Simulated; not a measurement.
# Li9Al4, PBEsol: a self-consistent calculation at fixed positions

Program: an electronic-structure code (development build), plane waves with its own PAW datasets. The cell is strained, with displaced atoms. It was generated, and needn't be a real material.

## Input

Lengths are in Å, energies in eV and positions fractional. Keys for the starting density, mixing and convergence are left out.

```yaml
crystal:
  lattice:
    - [-0.054423, 4.476359, -0.079937]
    - [-7.936447, -2.234161, 5.079051]
    - [1.732572, -0.111843, 5.158146]
  atoms:
    - { symbol: Li, position: [0.756772, 0.502015, 0.829747] }
    - { symbol: Li, position: [0.185813, 0.460028, 0.12009] }
    - { symbol: Al, position: [0.824552, 0.688503, 0.221908] }
    - { symbol: Al, position: [0.203841, 0.287268, 0.788235] }
    - { symbol: Li, position: [0.85551, 0.809697, 0.637815] }
    - { symbol: Li, position: [0.106574, 0.178648, 0.402653] }
    - { symbol: Li, position: [0.529571, 0.07437, 0.708797] }
    - { symbol: Li, position: [0.45327, 0.884461, 0.313516] }
    - { symbol: Al, position: [0.622929, 0.266404, 0.020112] }
    - { symbol: Al, position: [0.379089, 0.783669, 0.889044] }
    - { symbol: Li, position: [0.660727, 0.404042, 0.454533] }
    - { symbol: Li, position: [0.328956, 0.616365, 0.50529] }
    - { symbol: Li, position: [0.997207, 0.955662, 0.067856] }
kpoints:
  mp_grid: { grid: [4, 2, 4], shift: [0.5, 0.0, 0.5] }
magnetization:
  spin_polarized: false
scf:
  occupations: { method: fermi_dirac }
  lower_state_search: "off"
hamiltonian:
  pseudopotentials: { kind: paw }
  xc: pbesol
basis:
  ecutwfc: 420
```

## Result

- Free energy: -3925.0931 eV per cell, -301.9302 eV per atom (its zero depends on the PAW datasets)
- Energy extrapolated to zero smearing: -3925.0395 eV per cell
- Valence electrons: 39
- k-points at the start of the run: 16
- Spin: not polarised

Electrons near each atom are the smooth valence density's integral over a sphere (radii in Å: Li 1.40, Al 1.40). The spheres may overlap, only waves up to 11 Å⁻¹ are summed, and the values aren't ionic charges.

| Atom | Electrons |
|---|---|
| Li 1 | 2.85 |
| Li 2 | 2.67 |
| Al 3 | 1.96 |
| Al 4 | 2.13 |
| Li 5 | 2.77 |
| Li 6 | 2.63 |
| Li 7 | 2.63 |
| Li 8 | 2.70 |
| Al 9 | 2.13 |
| Al 10 | 1.93 |
| Li 11 | 2.75 |
| Li 12 | 2.73 |
| Li 13 | 2.69 |

Long-wave Fourier components of the smooth valence density, as its integral over the cell times exp(-iG·r), in electrons:

| h k l | d, Å | Re | Im |
|---|---|---|---|
| 0 1 0 | 9.153 | -1.69 | 0.93 |
| 0 0 1 | 5.282 | -0.76 | 0.37 |
| 0 1 1 | 5.134 | 1.13 | -0.64 |
| 0 2 0 | 4.577 | 0.45 | 3.01 |
| 1 0 0 | 4.357 | -1.33 | 0.22 |
| 1 -1 0 | 4.334 | 1.28 | -0.72 |
| 0 1 -1 | 4.166 | -0.35 | -0.53 |
| 0 2 1 | 3.956 | 4.26 | 2.08 |
| 1 1 0 | 3.627 | -0.49 | -0.84 |
| 1 -2 0 | 3.588 | 2.00 | 0.70 |
| 1 -1 -1 | 3.524 | -3.34 | -0.33 |
| 1 0 1 | 3.386 | -0.69 | -1.61 |
| 1 0 -1 | 3.337 | 6.00 | 1.50 |
| 1 -2 -1 | 3.243 | -1.52 | -1.21 |

This state isn't known to be the ground state.
